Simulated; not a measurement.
# TlF3Co2VGa, r2SCAN: a self-consistent calculation at fixed positions

Program: an electronic-structure code (development build), plane waves with its own PAW datasets. The cell is a stack of two films. It was generated, and needn't be a real material.

## Input

Lengths are in Å, energies in eV and positions fractional. Keys for the starting density, mixing and convergence are left out.

```yaml
crystal:
  lattice:
    - [3.997245, -0.003517, -0.009682]
    - [0.004973, -5.721639, -0.009045]
    - [-0.011032, 0.007287, 4.610018]
  atoms:
    - { symbol: Tl, position: [0.226566, 0.489385, 0.217585] }
    - { symbol: F, position: [0.239453, 0.978467, 0.217883] }
    - { symbol: F, position: [0.720402, 0.743109, 0.232504] }
    - { symbol: F, position: [0.737132, 0.227778, 0.213753] }
    - { symbol: Co, position: [0.518557, 0.776239, 0.650222] }
    - { symbol: Co, position: [0.507193, 0.258887, 0.662433] }
    - { symbol: V, position: [0.004872, 0.02442, 0.662304] }
    - { symbol: Ga, position: [0.014227, 0.539776, 0.667976] }
kpoints:
  mp_grid: { grid: [5, 3, 4], shift: [0.5, 0.0, 0.0] }
magnetization:
  spin_polarized: false
scf:
  occupations: { method: fermi_dirac }
  lower_state_search: "off"
hamiltonian:
  pseudopotentials: { kind: paw }
  xc: r2scan
basis:
  ecutwfc: 500
```

## Result

- Free energy: -30851.9928 eV per cell, -3856.4991 eV per atom (its zero depends on the PAW datasets)
- Energy extrapolated to zero smearing: -30851.8942 eV per cell
- Valence electrons: 94
- k-points at the start of the run: 31
- Spin: not polarised

Electrons near each atom are the smooth valence density's integral over a sphere (radii in Å: Tl 1.40, F 0.96, Co 1.39, V 1.40, Ga 1.40). The spheres may overlap, only waves up to 11 Å⁻¹ are summed, and the values aren't ionic charges.

| Atom | Electrons |
|---|---|
| Tl 1 | 11.43 |
| F 2 | 6.66 |
| F 3 | 6.70 |
| F 4 | 6.67 |
| Co 5 | 16.63 |
| Co 6 | 16.59 |
| V 7 | 11.93 |
| Ga 8 | 12.56 |

Long-wave Fourier components of the smooth valence density, as its integral over the cell times exp(-iG·r), in electrons:

| h k l | d, Å | Re | Im |
|---|---|---|---|
| 0 1 0 | 5.722 | -1.85 | 1.19 |
| 0 0 1 | 4.610 | -21.8 | 14.8 |
| 1 0 0 | 3.997 | -8.13 | -1.70 |
| 0 1 -1 | 3.595 | -1.42 | -4.02 |
| 0 1 1 | 3.584 | -1.02 | 0.29 |
| 1 1 0 | 3.279 | -3.27 | 3.79 |
| 1 -1 0 | 3.274 | -2.35 | 2.45 |
| 1 0 -1 | 3.027 | 7.36 | 4.73 |
| 1 0 1 | 3.013 | 3.04 | -7.10 |
| 0 2 0 | 2.861 | -7.23 | -0.90 |
| 1 1 -1 | 2.680 | 3.21 | 2.13 |
| 1 -1 -1 | 2.672 | -3.13 | 0.26 |
| 1 -1 1 | 2.667 | 2.50 | -0.74 |
| 1 1 1 | 2.665 | 0.53 | -1.85 |

This state isn't known to be the ground state.
